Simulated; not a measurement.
# Pd8Ta4, a composed functional: a self-consistent calculation at fixed positions

Program: an electronic-structure code (development build), plane waves with its own PAW datasets. The cell is strained, with displaced atoms. It was generated, and needn't be a real material.

## Input

Lengths are in Å, energies in eV and positions fractional. Keys for the starting density, mixing and convergence are left out.

```yaml
crystal:
  lattice:
    - [1.303106, 4.006834, 5.504509]
    - [5.915562, -0.168498, -0.054654]
    - [1.374632, 4.162529, -1.968039]
  atoms:
    - { symbol: Pd, position: [0.183513, 0.309081, 0.488402] }
    - { symbol: Pd, position: [0.147555, 0.823191, 0.499705] }
    - { symbol: Pd, position: [0.701881, 0.840686, 0.945707] }
    - { symbol: Pd, position: [0.664665, 0.317284, 0.95205] }
    - { symbol: Pd, position: [0.310608, 0.669065, 0.012228] }
    - { symbol: Pd, position: [0.310159, 0.1819, 0.995949] }
    - { symbol: Pd, position: [0.866777, 0.167268, 0.441434] }
    - { symbol: Pd, position: [0.842592, 0.660804, 0.466278] }
    - { symbol: Ta, position: [0.008607, 0.011972, 0.023094] }
    - { symbol: Ta, position: [0.041539, 0.49748, 0.963082] }
    - { symbol: Ta, position: [0.485155, 0.493255, 0.526201] }
    - { symbol: Ta, position: [0.516629, 0.995836, 0.501467] }
kpoints:
  mp_grid: { grid: [3, 3, 4], shift: [0.0, 0.5, 0.5] }
magnetization:
  spin_polarized: false
scf:
  occupations: { method: fermi_dirac }
  lower_state_search: "off"
hamiltonian:
  pseudopotentials: { kind: paw }
  xc: { exchange: rpw86, correlation: none }
basis:
  ecutwfc: 420
```

## Result

- Free energy: -95140.9335 eV per cell, -7928.4111 eV per atom (its zero depends on the PAW datasets)
- Energy extrapolated to zero smearing: -95140.8342 eV per cell
- Valence electrons: 196
- k-points at the start of the run: 18
- Spin: not polarised

Electrons near each atom are the smooth valence density's integral over a sphere (radii in Å: Pd 1.40, Ta 1.40). The spheres may overlap, only waves up to 11 Å⁻¹ are summed, and the values aren't ionic charges.

| Atom | Electrons |
|---|---|
| Pd 1 | 17.77 |
| Pd 2 | 17.75 |
| Pd 3 | 17.50 |
| Pd 4 | 17.52 |
| Pd 5 | 17.73 |
| Pd 6 | 17.87 |
| Pd 7 | 17.75 |
| Pd 8 | 17.63 |
| Ta 9 | 11.56 |
| Ta 10 | 11.54 |
| Ta 11 | 11.25 |
| Ta 12 | 11.16 |

Long-wave Fourier components of the smooth valence density, as the integral over the cell of the density times exp(-iG·r), in electrons:

| h k l | d, Å | Re | Im |
|---|---|---|---|
| 1 0 0 | 6.706 | 10.8 | -6.22 |
| 0 1 0 | 5.672 | 1.60 | -3.68 |
| 1 1 0 | 4.587 | -0.10 | 9.00 |
| 0 0 1 | 4.544 | -0.43 | 1.48 |
| 1 0 1 | 4.158 | -20.5 | -11.5 |
| 1 -1 0 | 4.113 | 7.31 | 2.18 |
| 0 1 1 | 4.045 | -1.41 | -5.76 |
| 1 1 1 | 3.930 | -1.40 | 1.10 |
| 1 0 -1 | 3.461 | -15.0 | 7.24 |
| 2 0 0 | 3.353 | -25.0 | -2.93 |
| 0 1 -1 | 3.196 | 1.72 | 1.15 |
| 1 -1 -1 | 3.131 | -5.27 | 3.38 |
| 2 1 0 | 3.037 | 1.21 | -3.63 |
| 2 0 1 | 2.992 | -3.40 | -6.25 |

This state isn't known to be the ground state.
